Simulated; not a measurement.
# O2NaCu, a composed functional: a self-consistent calculation at fixed positions

Program: an electronic-structure code (development build), plane waves with its own PAW datasets. The cell is strained, with displaced atoms. It was generated, and needn't be a real material.

## Input

Lengths are in Å, energies in eV and positions fractional. Keys for the starting density, mixing and convergence are left out.

```yaml
crystal:
  lattice:
    - [2.716453, -0.009092, 0.012196]
    - [1.340514, 5.188848, 0.014606]
    - [1.370974, -0.03262, 3.142986]
  atoms:
    - { symbol: O, position: [0.467131, 0.229564, 0.908475] }
    - { symbol: O, position: [0.579323, 0.771104, 0.090209] }
    - { symbol: Na, position: [0.020354, 0.499252, 0.493435] }
    - { symbol: Cu, position: [0.00121, 0.00676, 0.003684] }
kpoints:
  mp_grid: { grid: [7, 4, 6], shift: [0.5, 0.0, 0.0] }
magnetization:
  spin_polarized: false
scf:
  occupations: { method: fermi_dirac, width: 0.0123 }
  lower_state_search: "off"
hamiltonian:
  pseudopotentials: { kind: paw }
  xc:
    exchange: { pbe: { weight: 1.0, kappa: 0.809, mu: 0.176 } }
    correlation: pbesol
basis:
  ecutwfc: 420
```

## Result

- Free energy: -9224.4909 eV per cell, -2306.1227 eV per atom (its zero depends on the PAW datasets)
- Energy extrapolated to zero smearing: -9224.4909 eV per cell
- Valence electrons: 40
- k-points at the start of the run: 86
- Spin: not polarised

Electrons near each atom are the smooth valence density's integral over a sphere (radii in Å: O 0.95, Na 1.40, Cu 1.40). The spheres may overlap, only waves up to 11 Å⁻¹ are summed, and the values aren't ionic charges.

| Atom | Electrons |
|---|---|
| O 1 | 5.68 |
| O 2 | 5.64 |
| Na 3 | 8.52 |
| Cu 4 | 19.92 |

Long-wave Fourier components of the smooth valence density, as its integral over the cell times exp(-iG·r), in electrons:

| h k l | d, Å | Re | Im |
|---|---|---|---|
| 0 1 0 | 5.193 | 10.5 | -0.75 |
| 0 0 1 | 3.137 | 15.5 | -0.58 |
| 0 1 -1 | 2.694 | 16.5 | -0.48 |
| 0 1 1 | 2.676 | 25.1 | -0.60 |
| 0 2 0 | 2.597 | 11.8 | -1.05 |
| 1 0 1 | 2.436 | 2.37 | 0.77 |
| 1 1 1 | 2.426 | 12.4 | -0.49 |
| 1 0 0 | 2.419 | 11.9 | 0.16 |
| 1 1 0 | 2.415 | 3.44 | 0.62 |
| 1 -1 1 | 2.036 | 21.3 | -0.99 |
| 1 -1 0 | 2.022 | 7.46 | 0.90 |
| 1 2 1 | 2.018 | 8.30 | -1.25 |
| 1 2 0 | 2.016 | 21.7 | -2.45 |
| 0 2 -1 | 2.007 | 0.31 | -0.48 |

This state isn't known to be the ground state.
